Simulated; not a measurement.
# Tm4Sn2, PBE: a self-consistent calculation at fixed positions

Program: an electronic-structure code (development build), plane waves with its own PAW datasets. The cell is a known structure type with other elements put in, then strained and with its atoms displaced. It was generated, and needn't be a real material.

## Input

Lengths are in Å, energies in eV and positions fractional. Keys for the starting density, mixing and convergence are left out.

```yaml
crystal:
  lattice:
    - [5.250698, -0.021327, -0.023522]
    - [-2.643819, 4.484193, 0.008961]
    - [-0.028815, -0.00396, 6.493524]
  atoms:
    - { symbol: Tm, position: [0.307126, 0.642977, 0.748839] }
    - { symbol: Tm, position: [0.652164, 0.324929, 0.25025] }
    - { symbol: Sn, position: [0.345586, 0.664221, 0.256002] }
    - { symbol: Sn, position: [0.6775, 0.364655, 0.744111] }
    - { symbol: Tm, position: [0.976717, 0.992459, 0.995682] }
    - { symbol: Tm, position: [0.006461, 0.9834, 0.486057] }
kpoints:
  mp_grid: { grid: [4, 4, 3], shift: [0.0, 0.0, 0.5] }
magnetization:
  spin_polarized: false
scf:
  occupations: { method: fermi_dirac }
  lower_state_search: "off"
hamiltonian:
  pseudopotentials: { kind: paw }
  xc: pbe
basis:
  ecutwfc: 420
```

## Result

- Free energy: -63697.3969 eV per cell, -10616.2328 eV per atom (its zero depends on the PAW datasets)
- Energy extrapolated to zero smearing: -63696.6980 eV per cell
- Valence electrons: 120
- k-points at the start of the run: 26
- Spin: not polarised

Electrons near each atom are the smooth valence density's integral over a sphere (radii in Å: Tm 1.40, Sn 1.40). The spheres may overlap, only waves up to 11 Å⁻¹ are summed, and the values aren't ionic charges.

| Atom | Electrons |
|---|---|
| Tm 1 | 20.97 |
| Tm 2 | 20.97 |
| Sn 3 | 12.43 |
| Sn 4 | 12.46 |
| Tm 5 | 20.92 |
| Tm 6 | 20.95 |

Long-wave Fourier components of the smooth valence density, as its integral over the cell times exp(-iG·r), in electrons:

| h k l | d, Å | Re | Im |
|---|---|---|---|
| 0 0 1 | 6.493 | -1.04 | -1.26 |
| 1 -1 0 | 4.545 | 10.4 | -1.54 |
| 1 0 0 | 4.512 | 9.22 | 0.52 |
| 0 1 0 | 4.473 | 4.65 | 1.95 |
| 1 -1 -1 | 3.736 | 13.7 | 5.76 |
| 1 0 -1 | 3.720 | -13.7 | -0.78 |
| 1 -1 1 | 3.711 | -12.6 | 2.62 |
| 1 0 1 | 3.691 | 14.3 | 7.47 |
| 0 1 -1 | 3.686 | 14.3 | 4.34 |
| 0 1 1 | 3.682 | -13.0 | -6.55 |
| 0 0 2 | 3.247 | -17.8 | 3.58 |
| 1 -1 -2 | 2.651 | 49.3 | -3.51 |
| 1 0 -2 | 2.646 | 48.9 | -0.54 |
| 1 -1 2 | 2.633 | 48.1 | 3.21 |

This state isn't known to be the ground state.
